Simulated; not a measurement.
# Se8In4, a composed functional: a self-consistent calculation at fixed positions

Program: an electronic-structure code (development build), plane waves with its own PAW datasets. The cell is a known structure type with other elements put in, at an estimated volume. It was generated, and needn't be a real material.

## Input

Lengths are in Å, energies in eV and positions fractional. Keys for the starting density, mixing and convergence are left out.

```yaml
crystal:
  lattice:
    - [7.704581, 0.0, 0.0]
    - [0.0, 4.728018, 0.0]
    - [0.0, 0.0, 8.91381]
  atoms:
    - { symbol: Se, position: [0.043, 0.25, 0.174] }
    - { symbol: Se, position: [0.457, 0.75, 0.674] }
    - { symbol: Se, position: [0.543, 0.25, 0.326] }
    - { symbol: Se, position: [0.957, 0.75, 0.826] }
    - { symbol: In, position: [0.26029, 0.25, 0.88863] }
    - { symbol: In, position: [0.23971, 0.75, 0.38863] }
    - { symbol: In, position: [0.76029, 0.25, 0.61137] }
    - { symbol: In, position: [0.73971, 0.75, 0.11137] }
    - { symbol: Se, position: [0.646, 0.25, 0.9135] }
    - { symbol: Se, position: [0.854, 0.75, 0.4135] }
    - { symbol: Se, position: [0.146, 0.25, 0.5865] }
    - { symbol: Se, position: [0.354, 0.75, 0.0865] }
kpoints:
  mp_grid: { grid: [3, 4, 2], shift: [0.0, 0.0, 0.0] }
magnetization:
  spin_polarized: false
scf:
  occupations: { method: fermi_dirac, width: 0.0489 }
  lower_state_search: "off"
hamiltonian:
  pseudopotentials: { kind: paw }
  xc: { exchange: slater, correlation: pbe }
basis:
  ecutwfc: 420
```

## Result

- Free energy: -64363.3981 eV per cell, -5363.6165 eV per atom (its zero depends on the PAW datasets)
- Energy extrapolated to zero smearing: -64363.3545 eV per cell
- Valence electrons: 180
- k-points at the start of the run: 12
- Spin: not polarised

Electrons near each atom are the smooth valence density's integral over a sphere (radii in Å: Se 1.40, In 1.40). The spheres may overlap, only waves up to 11 Å⁻¹ are summed, and the values aren't ionic charges.

| Atom | Electrons |
|---|---|
| Se 1 | 14.60 |
| Se 2 | 14.60 |
| Se 3 | 14.60 |
| Se 4 | 14.60 |
| In 5 | 11.16 |
| In 6 | 11.16 |
| In 7 | 11.16 |
| In 8 | 11.16 |
| Se 9 | 14.67 |
| Se 10 | 14.67 |
| Se 11 | 14.67 |
| Se 12 | 14.67 |

Long-wave Fourier components of the smooth valence density, as its integral over the cell times exp(-iG·r), in electrons:

| h k l | d, Å | Re | Im |
|---|---|---|---|
| 1 0 1 | 5.829 | -6.42 | 0.00 |
| 1 0 -1 | 5.829 | -6.42 | 0.00 |
| 0 0 2 | 4.457 | 0.65 | 0.00 |
| 0 1 1 | 4.177 | 5.03 | 0.00 |
| 0 1 -1 | 4.177 | -5.03 | 0.00 |
| 1 0 2 | 3.858 | -10.3 | 0.00 |
| 1 0 -2 | 3.858 | 10.3 | 0.00 |
| 2 0 0 | 3.852 | -5.89 | 0.00 |
| 1 1 1 | 3.672 | 0.38 | 0.00 |
| 1 1 -1 | 3.672 | 0.38 | 0.00 |
| 1 -1 1 | 3.672 | -0.38 | 0.00 |
| 1 -1 -1 | 3.672 | -0.38 | 0.00 |
| 2 0 1 | 3.536 | -0.86 | 0.00 |
| 2 0 -1 | 3.536 | 0.86 | 0.00 |

This state isn't known to be the ground state.
